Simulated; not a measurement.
# Ca4Ge2Zr, PBE: a self-consistent calculation at fixed positions

Program: an electronic-structure code (development build), plane waves with its own PAW datasets. The cell is a known structure type with other elements put in, at an estimated volume. It was generated, and needn't be a real material.

## Input

Lengths are in Å, energies in eV and positions fractional. Keys for the starting density, mixing and convergence are left out.

```yaml
crystal:
  lattice:
    - [5.560413, 0.0, 0.0]
    - [-2.780207, 4.81546, 0.0]
    - [-2.780207, 1.605153, 7.138078]
  atoms:
    - { symbol: Ca, position: [0.787, 0.213, 0.361] }
    - { symbol: Ca, position: [0.213, 0.787, 0.639] }
    - { symbol: Ca, position: [0.927, 0.073, 0.781] }
    - { symbol: Ca, position: [0.073, 0.927, 0.219] }
    - { symbol: Ge, position: [0.635, 0.365, 0.905] }
    - { symbol: Ge, position: [0.365, 0.635, 0.095] }
    - { symbol: Zr, position: [0.5, 0.5, 0.5] }
kpoints:
  mp_grid: { grid: [4, 4, 3], shift: [0.0, 0.0, 0.0] }
magnetization:
  spin_polarized: false
scf:
  occupations: { method: fermi_dirac }
  lower_state_search: "off"
hamiltonian:
  pseudopotentials: { kind: paw }
  xc: pbe
basis:
  ecutwfc: 420
```

## Result

- Free energy: -20040.8090 eV per cell, -2862.9727 eV per atom (its zero depends on the PAW datasets)
- Energy extrapolated to zero smearing: -20040.6972 eV per cell
- Valence electrons: 80
- k-points at the start of the run: 17
- Spin: not polarised

Electrons near each atom are the smooth valence density's integral over a sphere (radii in Å: Ca 1.40, Ge 1.40, Zr 1.40). The spheres may overlap, only waves up to 11 Å⁻¹ are summed, and the values aren't ionic charges.

| Atom | Electrons |
|---|---|
| Ca 1 | 8.55 |
| Ca 2 | 8.55 |
| Ca 3 | 8.45 |
| Ca 4 | 8.45 |
| Ge 5 | 12.67 |
| Ge 6 | 12.67 |
| Zr 7 | 9.92 |

Long-wave Fourier components of the smooth valence density, as its integral over the cell times exp(-iG·r), in electrons:

| h k l | d, Å | Re | Im |
|---|---|---|---|
| 0 0 1 | 7.138 | 3.11 | 0.00 |
| 1 0 0 | 4.698 | -7.56 | 0.00 |
| 0 1 0 | 4.698 | -7.56 | 0.00 |
| 1 -1 -1 | 4.698 | -7.55 | 0.00 |
| 0 1 1 | 4.392 | 1.19 | 0.00 |
| 1 0 -1 | 4.392 | 1.19 | 0.00 |
| 1 -1 0 | 4.392 | 1.18 | 0.00 |
| 1 0 1 | 3.580 | -9.34 | 0.00 |
| 0 1 -1 | 3.580 | -9.34 | 0.00 |
| 1 -1 -2 | 3.580 | -9.33 | 0.00 |
| 0 0 2 | 3.569 | 0.86 | 0.00 |
| 1 0 -2 | 3.200 | 5.80 | 0.00 |
| 0 1 2 | 3.200 | 5.80 | 0.00 |
| 1 -1 1 | 3.200 | 5.80 | 0.00 |

This state isn't known to be the ground state.
